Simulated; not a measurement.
# K2Al2Si2O8B, r2SCAN: a self-consistent calculation at fixed positions

Program: an electronic-structure code (development build), plane waves with its own PAW datasets. The cell is a crystal's, with a point defect. It was generated, and needn't be a real material.

## Input

Lengths are in Å, energies in eV and positions fractional. Keys for the starting density, mixing and convergence are left out.

```yaml
crystal:
  lattice:
    - [5.226205, 0.024755, 0.006194]
    - [-2.591664, 4.452081, 0.009278]
    - [0.010446, 0.024097, 8.788043]
  atoms:
    - { symbol: K, position: [0.98158, 0.007201, 0.255093] }
    - { symbol: K, position: [0.009124, 0.996294, 0.74763] }
    - { symbol: Al, position: [0.344607, 0.677485, 0.057841] }
    - { symbol: Al, position: [0.671145, 0.322658, 0.551371] }
    - { symbol: Si, position: [0.339156, 0.65481, 0.455305] }
    - { symbol: Si, position: [0.697464, 0.317814, 0.954438] }
    - { symbol: O, position: [0.3058, 0.646807, 0.236374] }
    - { symbol: O, position: [0.660836, 0.369338, 0.730398] }
    - { symbol: O, position: [0.600706, 0.006898, 0.994236] }
    - { symbol: O, position: [0.572778, 0.603577, 0.495076] }
    - { symbol: O, position: [0.000316, 0.613721, 0.007932] }
    - { symbol: O, position: [0.44658, 0.013173, 0.485191] }
    - { symbol: O, position: [0.415946, 0.381867, 0.974999] }
    - { symbol: O, position: [0.031976, 0.422015, 0.509405] }
    - { symbol: B, position: [0.645958, 0.411594, 0.342069] }
kpoints:
  mp_grid: { grid: [4, 4, 2], shift: [0.5, 0.5, 0.0] }
magnetization:
  spin_polarized: false
scf:
  occupations: { method: cold, width: 0.0806 }
  lower_state_search: "off"
hamiltonian:
  pseudopotentials: { kind: paw }
  xc: r2scan
total_charge: 1
basis:
  ecutwfc: 500
```

## Result

- Free energy: -10163.0698 eV per cell, -677.5380 eV per atom (its zero depends on the PAW datasets)
- Energy extrapolated to zero smearing: -10163.0698 eV per cell
- Valence electrons: 82
- k-points at the start of the run: 16
- Spin: not polarised

Electrons near each atom are the smooth valence density's integral over a sphere (radii in Å: K 1.40, Al 1.40, Si 1.40, O 0.95, B 1.15). The spheres may overlap, only waves up to 11 Å⁻¹ are summed, and the values aren't ionic charges.

| Atom | Electrons |
|---|---|
| K 1 | 7.83 |
| K 2 | 7.81 |
| Al 3 | 5.30 |
| Al 4 | 6.14 |
| Si 5 | 7.85 |
| Si 6 | 6.89 |
| O 7 | 5.83 |
| O 8 | 5.83 |
| O 9 | 6.10 |
| O 10 | 6.07 |
| O 11 | 5.91 |
| O 12 | 5.98 |
| O 13 | 5.83 |
| O 14 | 5.99 |
| B 15 | 2.26 |

Long-wave Fourier components of the smooth valence density, as its integral over the cell times exp(-iG·r), in electrons:

| h k l | d, Å | Re | Im |
|---|---|---|---|
| 0 0 1 | 8.788 | -1.82 | -1.73 |
| 1 0 0 | 4.529 | -3.93 | 1.70 |
| 1 -1 0 | 4.492 | -1.74 | -1.08 |
| 0 1 0 | 4.464 | -4.79 | -1.20 |
| 0 0 2 | 4.394 | 12.3 | 2.30 |
| 1 0 1 | 4.034 | -6.69 | 0.15 |
| 1 0 -1 | 4.018 | 9.93 | 0.54 |
| 1 -1 -1 | 4.001 | -10.8 | -5.17 |
| 1 -1 1 | 3.998 | 10.2 | -0.62 |
| 0 1 1 | 3.989 | 11.1 | -0.10 |
| 0 1 -1 | 3.971 | -7.29 | -0.23 |
| 1 0 2 | 3.161 | -14.5 | -3.38 |
| 1 0 -2 | 3.146 | -14.0 | 3.28 |
| 1 -1 -2 | 3.142 | -15.3 | -0.72 |

This state isn't known to be the ground state.
